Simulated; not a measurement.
# LaGa2, PBE: a self-consistent calculation at fixed positions

Program: an electronic-structure code (development build), plane waves with its own PAW datasets. The cell is a known structure type with other elements put in, then strained and with its atoms displaced. It was generated, and needn't be a real material.

## Input

Lengths are in Å, energies in eV and positions fractional. Keys for the starting density, mixing and convergence are left out.

```yaml
crystal:
  lattice:
    - [4.366107, 0.00256, -0.001111]
    - [-2.180837, 3.78068, 0.003141]
    - [-0.001069, 0.002874, 4.201428]
  atoms:
    - { symbol: La, position: [0.991665, 0.985097, 0.001208] }
    - { symbol: Ga, position: [0.359348, 0.674761, 0.506799] }
    - { symbol: Ga, position: [0.662374, 0.343495, 0.495185] }
kpoints:
  mp_grid: { grid: [5, 5, 4], shift: [0.0, 0.0, 0.5] }
magnetization:
  spin_polarized: false
scf:
  occupations: { method: fermi_dirac }
  lower_state_search: "off"
hamiltonian:
  pseudopotentials: { kind: paw }
  xc: pbe
basis:
  ecutwfc: 420
```

## Result

- Free energy: -13818.1288 eV per cell, -4606.0429 eV per atom (its zero depends on the PAW datasets)
- Energy extrapolated to zero smearing: -13818.1031 eV per cell
- Valence electrons: 37
- k-points at the start of the run: 50
- Spin: not polarised

Electrons near each atom are the smooth valence density's integral over a sphere (radii in Å: La 1.40, Ga 1.40). The spheres may overlap, only waves up to 11 Å⁻¹ are summed, and the values aren't ionic charges.

| Atom | Electrons |
|---|---|
| La 1 | 8.20 |
| Ga 2 | 12.22 |
| Ga 3 | 12.22 |

Long-wave Fourier components of the smooth valence density, as its integral over the cell times exp(-iG·r), in electrons:

| h k l | d, Å | Re | Im |
|---|---|---|---|
| 0 0 1 | 4.201 | -14.9 | 0.08 |
| 1 0 0 | 3.783 | -6.29 | 1.11 |
| 0 1 0 | 3.782 | -4.80 | 1.12 |
| 1 -1 0 | 3.779 | -2.82 | -0.14 |
| 0 1 1 | 2.813 | 11.8 | -0.23 |
| 1 0 1 | 2.812 | 14.1 | -0.65 |
| 1 -1 -1 | 2.811 | 11.3 | -0.15 |
| 1 0 -1 | 2.811 | 13.1 | -0.40 |
| 0 1 -1 | 2.809 | 12.9 | -0.14 |
| 1 -1 1 | 2.808 | 10.1 | -0.28 |
| 1 1 0 | 2.184 | 16.5 | -1.57 |
| 2 -1 0 | 2.183 | 16.3 | -1.12 |
| 1 -2 0 | 2.182 | 16.5 | 0.42 |
| 0 0 2 | 2.101 | 16.0 | -0.20 |

This state isn't known to be the ground state.
